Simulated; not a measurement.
# Zn2Cl4MgTl, PBE: a self-consistent calculation at fixed positions

Program: an electronic-structure code (development build), plane waves with its own PAW datasets. The cell is a stack of two films. It was generated, and needn't be a real material.

## Input

Lengths are in Å, energies in eV and positions fractional. Keys for the starting density, mixing and convergence are left out.

```yaml
crystal:
  lattice:
    - [3.689522, -0.016121, -0.062597]
    - [-0.016121, 3.685782, -0.065429]
    - [-0.251965, -0.263363, 15.490403]
  atoms:
    - { symbol: Zn, position: [0.926532, 0.118241, 0.565196] }
    - { symbol: Zn, position: [0.432469, 0.648507, 0.185878] }
    - { symbol: Cl, position: [0.973885, 0.622722, 0.661712] }
    - { symbol: Cl, position: [0.932699, 0.622071, 0.277074] }
    - { symbol: Cl, position: [0.47516, 0.136502, 0.09656] }
    - { symbol: Cl, position: [0.474582, 0.140956, 0.469173] }
    - { symbol: Mg, position: [0.301118, 0.913795, 0.933079] }
    - { symbol: Tl, position: [0.709341, 0.448104, 0.805471] }
kpoints:
  mp_grid: { grid: [5, 5, 2], shift: [0.0, 0.0, 0.0] }
magnetization:
  spin_polarized: false
scf:
  occupations: { method: fermi_dirac }
  lower_state_search: "off"
hamiltonian:
  pseudopotentials: { kind: paw }
  xc: pbe
basis:
  ecutwfc: 420
```

## Result

- Free energy: -24328.9839 eV per cell, -3041.1230 eV per atom (its zero depends on the PAW datasets)
- Energy extrapolated to zero smearing: -24328.9475 eV per cell
- Valence electrons: 75
- k-points at the start of the run: 26
- Spin: not polarised

Electrons near each atom are the smooth valence density's integral over a sphere (radii in Å: Zn 1.40, Cl 1.28, Mg 1.40, Tl 1.40). The spheres may overlap, only waves up to 11 Å⁻¹ are summed, and the values aren't ionic charges.

| Atom | Electrons |
|---|---|
| Zn 1 | 11.26 |
| Zn 2 | 11.34 |
| Cl 3 | 6.27 |
| Cl 4 | 6.22 |
| Cl 5 | 6.26 |
| Cl 6 | 6.22 |
| Mg 7 | 8.74 |
| Tl 8 | 11.30 |

Long-wave Fourier components of the smooth valence density, as its integral over the cell times exp(-iG·r), in electrons:

| h k l | d, Å | Re | Im |
|---|---|---|---|
| 0 0 1 | 15.477 | 1.23 | 3.62 |
| 0 0 2 | 7.738 | -3.57 | -8.69 |
| 0 0 3 | 5.159 | -17.2 | 13.4 |
| 0 0 4 | 3.869 | 0.17 | 0.22 |
| 1 0 0 | 3.688 | -5.01 | 2.34 |
| 0 1 0 | 3.684 | -0.74 | 1.81 |
| 1 0 -1 | 3.615 | -6.87 | -20.5 |
| 0 1 -1 | 3.612 | -11.2 | 8.39 |
| 1 0 1 | 3.561 | -24.5 | 1.25 |
| 0 1 1 | 3.556 | 4.68 | 11.0 |
| 1 0 -2 | 3.373 | 0.20 | -4.78 |
| 0 1 -2 | 3.372 | 25.8 | -11.6 |
| 1 0 2 | 3.287 | 1.14 | -10.7 |
| 0 1 2 | 3.282 | 24.1 | -12.9 |

This state isn't known to be the ground state.
